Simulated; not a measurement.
# Zr7Te2Ni2, r2SCAN +U: a self-consistent calculation at fixed positions

Program: an electronic-structure code (development build), plane waves with its own PAW datasets. The cell is a known structure type with other elements put in, at an estimated volume. It was generated, and needn't be a real material.

## Input

Lengths are in Å, energies in eV and positions fractional. Keys for the starting density, mixing and convergence are left out.

```yaml
crystal:
  lattice:
    - [0.0, 3.498392, 0.0]
    - [6.994141, -1.749196, 4.301545]
    - [6.994141, 1.749196, -4.301545]
  atoms:
    - { symbol: Zr, position: [0.3195, 0.8195, 0.1805] }
    - { symbol: Zr, position: [0.94043, 0.12545, 0.24459] }
    - { symbol: Zr, position: [0.94043, 0.75541, 0.87455] }
    - { symbol: Zr, position: [0.58675, 0.73215, 0.55865] }
    - { symbol: Zr, position: [0.58675, 0.44135, 0.26785] }
    - { symbol: Zr, position: [0.73555, 0.10356, 0.63246] }
    - { symbol: Zr, position: [0.73555, 0.36754, 0.89644] }
    - { symbol: Te, position: [0.0836, 0.0836, 0.9164] }
    - { symbol: Te, position: [0.9824, 0.4824, 0.5176] }
    - { symbol: Ni, position: [0.2472, 0.985, 0.4906] }
    - { symbol: Ni, position: [0.2472, 0.5094, 0.015] }
kpoints:
  mp_grid: { grid: [6, 3, 3], shift: [0.0, 0.5, 0.5] }
magnetization:
  spin_polarized: false
scf:
  occupations: { method: fermi_dirac }
  lower_state_search: "off"
hamiltonian:
  pseudopotentials: { kind: paw }
  xc: r2scan
  hubbard:
    projectors: all-electron-ortho-atomic
    sites: [{ species: Zr, l: d, u_eff: 4.77 }]
basis:
  ecutwfc: 500
```

## Result

- Free energy: -55014.4051 eV per cell, -5001.3096 eV per atom (its zero depends on the PAW datasets)
- Energy extrapolated to zero smearing: -55014.2597 eV per cell
- Valence electrons: 152
- k-points at the start of the run: 20
- Spin: not polarised

Electrons near each atom are the smooth valence density's integral over a sphere (radii in Å: Zr 1.40, Te 1.40, Ni 1.38). The spheres may overlap, only waves up to 11 Å⁻¹ are summed, and the values aren't ionic charges.

| Atom | Electrons |
|---|---|
| Zr 1 | 10.00 |
| Zr 2 | 10.13 |
| Zr 3 | 10.13 |
| Zr 4 | 10.08 |
| Zr 5 | 10.08 |
| Zr 6 | 10.19 |
| Zr 7 | 10.19 |
| Te 8 | 14.62 |
| Te 9 | 14.61 |
| Ni 10 | 18.24 |
| Ni 11 | 18.24 |

Eigenvalues of the Hubbard occupation matrices (for one spin):

- Zr 1 4d: 0.20 0.24 0.28 0.38 0.49
- Zr 2 4d: 0.24 0.26 0.29 0.34 0.45
- Zr 3 4d: 0.24 0.26 0.29 0.34 0.45
- Zr 4 4d: 0.20 0.28 0.33 0.38 0.38
- Zr 5 4d: 0.20 0.28 0.33 0.38 0.38
- Zr 6 4d: 0.23 0.29 0.32 0.37 0.43
- Zr 7 4d: 0.23 0.29 0.32 0.37 0.43

Long-wave Fourier components of the smooth valence density, as its integral over the cell times exp(-iG·r), in electrons:

| h k l | d, Å | Re | Im |
|---|---|---|---|
| 0 0 1 | 7.328 | 0.63 | 1.07 |
| 0 1 0 | 7.328 | 0.63 | -1.07 |
| 0 1 1 | 6.994 | -16.1 | 0.00 |
| 0 1 -1 | 4.301 | -15.5 | -8.95 |
| 0 1 2 | 4.099 | -0.66 | 7.45 |
| 0 2 1 | 4.099 | -0.66 | -7.45 |
| 0 0 2 | 3.664 | 33.1 | 3.71 |
| 0 2 0 | 3.664 | 33.1 | -3.71 |
| 0 2 2 | 3.497 | 29.5 | 0.00 |
| 1 0 1 | 3.394 | -4.53 | 0.00 |
| 1 -1 0 | 3.394 | -4.53 | 0.00 |
| 1 0 0 | 3.241 | 16.2 | -13.9 |
| 1 -1 1 | 3.241 | 16.2 | 13.9 |
| 1 0 2 | 2.940 | 9.65 | -12.7 |

This state isn't known to be the ground state.
